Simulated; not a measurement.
# O4Yb2H2Hg2Co4Sn2, PBE: a self-consistent calculation at fixed positions

Program: an electronic-structure code (development build), plane waves with its own PAW datasets. The cell is a stack of two films. It was generated, and needn't be a real material.

## Input

Lengths are in Å, energies in eV and positions fractional. Keys for the starting density, mixing and convergence are left out.

```yaml
crystal:
  lattice:
    - [4.562485, -0.007012, -0.023194]
    - [2.187477, -4.79886, -0.000571]
    - [-0.059466, -0.025048, 11.70006]
  atoms:
    - { symbol: O, position: [0.036688, 0.280135, 0.272252] }
    - { symbol: O, position: [0.568986, 0.147676, 0.08886] }
    - { symbol: Yb, position: [0.43973, 0.914523, 0.272893] }
    - { symbol: Yb, position: [0.104957, 0.542307, 0.091197] }
    - { symbol: O, position: [0.011, 0.778307, 0.270275] }
    - { symbol: O, position: [0.564091, 0.632396, 0.090635] }
    - { symbol: H, position: [0.797637, 0.301171, 0.273282] }
    - { symbol: H, position: [0.800029, 0.133358, 0.095248] }
    - { symbol: Hg, position: [0.42842, 0.746922, 0.573441] }
    - { symbol: Hg, position: [0.758195, 0.085634, 0.844644] }
    - { symbol: Co, position: [0.090262, 0.388792, 0.499376] }
    - { symbol: Co, position: [0.42757, 0.742804, 0.785214] }
    - { symbol: Co, position: [0.777888, 0.065469, 0.642104] }
    - { symbol: Co, position: [0.088558, 0.39922, 0.917433] }
    - { symbol: Sn, position: [0.759569, 0.092415, 0.43767] }
    - { symbol: Sn, position: [0.095379, 0.396136, 0.713247] }
kpoints:
  mp_grid: { grid: [4, 4, 2], shift: [0.0, 0.5, 0.0] }
magnetization:
  spin_polarized: false
scf:
  occupations: { method: fermi_dirac }
  lower_state_search: "off"
hamiltonian:
  pseudopotentials: { kind: paw }
  xc: pbe
basis:
  ecutwfc: 420
```

## Result

- Free energy: -90065.2641 eV per cell, -5629.0790 eV per atom (its zero depends on the PAW datasets)
- Energy extrapolated to zero smearing: -90064.8682 eV per cell
- Valence electrons: 210
- k-points at the start of the run: 16
- Spin: not polarised

Electrons near each atom are the smooth valence density's integral over a sphere (radii in Å: O 0.95, Yb 1.40, H 0.66, Hg 1.40, Co 1.39, Sn 1.40). The spheres may overlap, only waves up to 11 Å⁻¹ are summed, and the values aren't ionic charges.

| Atom | Electrons |
|---|---|
| O 1 | 5.79 |
| O 2 | 5.71 |
| Yb 3 | 22.20 |
| Yb 4 | 22.27 |
| O 5 | 5.55 |
| O 6 | 5.51 |
| H 7 | 0.88 |
| H 8 | 0.92 |
| Hg 9 | 18.61 |
| Hg 10 | 18.61 |
| Co 11 | 16.27 |
| Co 12 | 16.22 |
| Co 13 | 16.60 |
| Co 14 | 16.66 |
| Sn 15 | 12.31 |
| Sn 16 | 12.31 |

Long-wave Fourier components of the smooth valence density, as its integral over the cell times exp(-iG·r), in electrons:

| h k l | d, Å | Re | Im |
|---|---|---|---|
| 0 0 1 | 11.700 | -5.58 | 14.8 |
| 0 0 2 | 5.850 | -10.2 | -10.8 |
| 0 1 0 | 4.795 | 1.37 | -0.07 |
| 0 1 1 | 4.444 | -14.2 | -3.30 |
| 0 1 -1 | 4.430 | -34.2 | 1.83 |
| 1 0 0 | 4.148 | 8.30 | -9.12 |
| 1 1 0 | 4.091 | -24.5 | 3.50 |
| 1 0 -1 | 3.924 | 22.7 | -8.80 |
| 0 0 3 | 3.900 | -16.8 | 8.14 |
| 1 0 1 | 3.896 | -2.85 | -5.30 |
| 1 1 -1 | 3.870 | -9.16 | -3.19 |
| 1 1 1 | 3.853 | -16.7 | 38.2 |
| 0 1 2 | 3.716 | -16.1 | 0.64 |
| 0 1 -2 | 3.701 | -49.6 | -37.1 |

This state isn't known to be the ground state.
